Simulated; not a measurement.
# Os2HoSi2, a composed functional: a self-consistent calculation at fixed positions

Program: an electronic-structure code (development build), plane waves with its own PAW datasets. The cell is a known structure type with other elements put in, at an estimated volume. It was generated, and needn't be a real material.

## Input

Lengths are in Å, energies in eV and positions fractional. Keys for the starting density, mixing and convergence are left out.

```yaml
crystal:
  lattice:
    - [0.0, 4.199767, 0.0]
    - [4.199767, 0.0, 0.0]
    - [2.099883, 2.099883, -4.87973]
  atoms:
    - { symbol: Os, position: [0.75, 0.25, 0.5] }
    - { symbol: Os, position: [0.25, 0.75, 0.5] }
    - { symbol: Ho, position: [0.0, 0.0, 0.0] }
    - { symbol: Si, position: [0.375, 0.375, 0.25] }
    - { symbol: Si, position: [0.625, 0.625, 0.75] }
kpoints:
  mp_grid: { grid: [5, 5, 4], shift: [0.5, 0.5, 0.0] }
magnetization:
  spin_polarized: false
scf:
  occupations: { method: fermi_dirac }
  lower_state_search: "off"
hamiltonian:
  pseudopotentials: { kind: paw }
  xc: { exchange: { b88: 0.34, rpbe: 0.66 }, correlation: lyp }
basis:
  ecutwfc: 420
```

## Result

- Free energy: -35393.3551 eV per cell, -7078.6710 eV per atom (its zero depends on the PAW datasets)
- Energy extrapolated to zero smearing: -35392.9803 eV per cell
- Valence electrons: 61
- k-points at the start of the run: 33
- Spin: not polarised

Electrons near each atom are the smooth valence density's integral over a sphere (radii in Å: Os 1.40, Ho 1.40, Si 1.40). The spheres may overlap, only waves up to 11 Å⁻¹ are summed, and the values aren't ionic charges.

| Atom | Electrons |
|---|---|
| Os 1 | 15.06 |
| Os 2 | 15.06 |
| Ho 3 | 18.95 |
| Si 4 | 4.02 |
| Si 5 | 4.02 |

Long-wave Fourier components of the smooth valence density, as its integral over the cell times exp(-iG·r), in electrons:

| h k l | d, Å | Re | Im |
|---|---|---|---|
| 0 0 1 | 4.880 | -8.35 | 0.00 |
| 0 1 0 | 3.858 | 13.0 | 0.00 |
| 0 1 1 | 3.858 | 13.0 | 0.00 |
| 1 0 0 | 3.858 | 13.0 | 0.00 |
| 1 0 1 | 3.858 | 13.0 | 0.00 |
| 1 1 1 | 2.970 | -2.40 | 0.00 |
| 1 -1 0 | 2.970 | -2.41 | 0.00 |
| 0 1 2 | 2.572 | 13.0 | 0.00 |
| 0 1 -1 | 2.572 | 13.0 | 0.00 |
| 1 0 2 | 2.572 | 13.0 | 0.00 |
| 1 0 -1 | 2.572 | 13.0 | 0.00 |
| 1 1 0 | 2.537 | 26.9 | 0.00 |
| 1 -1 -1 | 2.537 | 26.9 | 0.00 |
| 1 1 2 | 2.537 | 26.9 | 0.00 |

This state isn't known to be the ground state.
